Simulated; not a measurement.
# Sr4Pb2CdS9, r2SCAN: a self-consistent calculation at fixed positions

Program: an electronic-structure code (development build), plane waves with its own PAW datasets. The cell is a known structure type with other elements put in, at an estimated volume, with no exact symmetry. It was generated, and needn't be a real material.

## Input

Lengths are in Å, energies in eV and positions fractional. Keys for the starting density, mixing and convergence are left out.

```yaml
crystal:
  lattice:
    - [-0.00690105, 4.01728621, -0.00597952]
    - [6.61574115, -2.01996105, 0.02420499]
    - [2.56247721, 0.01778513, -14.99290941]
  atoms:
    - { symbol: Sr, position: [0.76348, 0.498009, 0.875661] }
    - { symbol: Sr, position: [0.253497, 0.504196, 0.122583] }
    - { symbol: Sr, position: [0.34256, 0.694899, 0.562831] }
    - { symbol: Sr, position: [0.665344, 0.313704, 0.433264] }
    - { symbol: Pb, position: [0.049067, 0.099721, 0.684303] }
    - { symbol: Pb, position: [0.955742, 0.913149, 0.312678] }
    - { symbol: Cd, position: [0.993923, 0.999988, 0.998657] }
    - { symbol: S, position: [0.646522, 0.279224, 0.037528] }
    - { symbol: S, position: [0.365981, 0.722351, 0.960415] }
    - { symbol: S, position: [0.110777, 0.23041, 0.84415] }
    - { symbol: S, position: [0.904579, 0.773842, 0.157004] }
    - { symbol: S, position: [0.997764, 0.993736, 0.498904] }
    - { symbol: S, position: [0.707059, 0.412137, 0.611245] }
    - { symbol: S, position: [0.296799, 0.579412, 0.385244] }
    - { symbol: S, position: [0.417393, 0.825229, 0.725443] }
    - { symbol: S, position: [0.604882, 0.181299, 0.27079] }
kpoints:
  mp_grid: { grid: [5, 3, 2], shift: [0.0, 0.5, 0.5] }
magnetization:
  spin_polarized: false
scf:
  occupations: { method: fermi_dirac }
  lower_state_search: "off"
hamiltonian:
  pseudopotentials: { kind: paw }
  xc: r2scan
basis:
  ecutwfc: 500
```

## Result

- Free energy: -54500.9076 eV per cell, -3406.3067 eV per atom (its zero depends on the PAW datasets)
- Energy extrapolated to zero smearing: -54500.7678 eV per cell
- Valence electrons: 142
- k-points at the start of the run: 15
- Spin: not polarised

Electrons near each atom are the smooth valence density's integral over a sphere (radii in Å: Sr 1.40, Pb 1.40, Cd 1.40, S 1.32). The spheres may overlap, only waves up to 11 Å⁻¹ are summed, and the values aren't ionic charges.

| Atom | Electrons |
|---|---|
| Sr 1 | 8.15 |
| Sr 2 | 8.14 |
| Sr 3 | 8.17 |
| Sr 4 | 8.19 |
| Pb 5 | 11.84 |
| Pb 6 | 11.85 |
| Cd 7 | 18.56 |
| S 8 | 5.31 |
| S 9 | 5.31 |
| S 10 | 5.33 |
| S 11 | 5.32 |
| S 12 | 5.35 |
| S 13 | 5.35 |
| S 14 | 5.37 |
| S 15 | 5.27 |
| S 16 | 5.28 |

Long-wave Fourier components of the smooth valence density, as its integral over the cell times exp(-iG·r), in electrons:

| h k l | d, Å | Re | Im |
|---|---|---|---|
| 0 0 1 | 15.001 | 6.54 | -0.18 |
| 0 0 2 | 7.500 | 15.6 | 0.32 |
| 0 1 0 | 6.521 | 15.9 | -0.65 |
| 0 1 1 | 6.379 | 10.8 | 0.12 |
| 0 1 -1 | 5.649 | -1.98 | 0.18 |
| 0 1 2 | 5.381 | 1.66 | 0.45 |
| 0 0 3 | 5.000 | 24.1 | 1.07 |
| 0 1 -2 | 4.562 | -4.40 | 1.00 |
| 0 1 3 | 4.329 | 24.5 | 0.03 |
| 1 -1 0 | 3.844 | 20.9 | 1.33 |
| 1 0 0 | 3.835 | 23.4 | 0.87 |
| 1 -1 -1 | 3.765 | 16.2 | 0.67 |
| 1 0 1 | 3.762 | 16.7 | 0.37 |
| 0 0 4 | 3.750 | 3.69 | 0.46 |

This state isn't known to be the ground state.
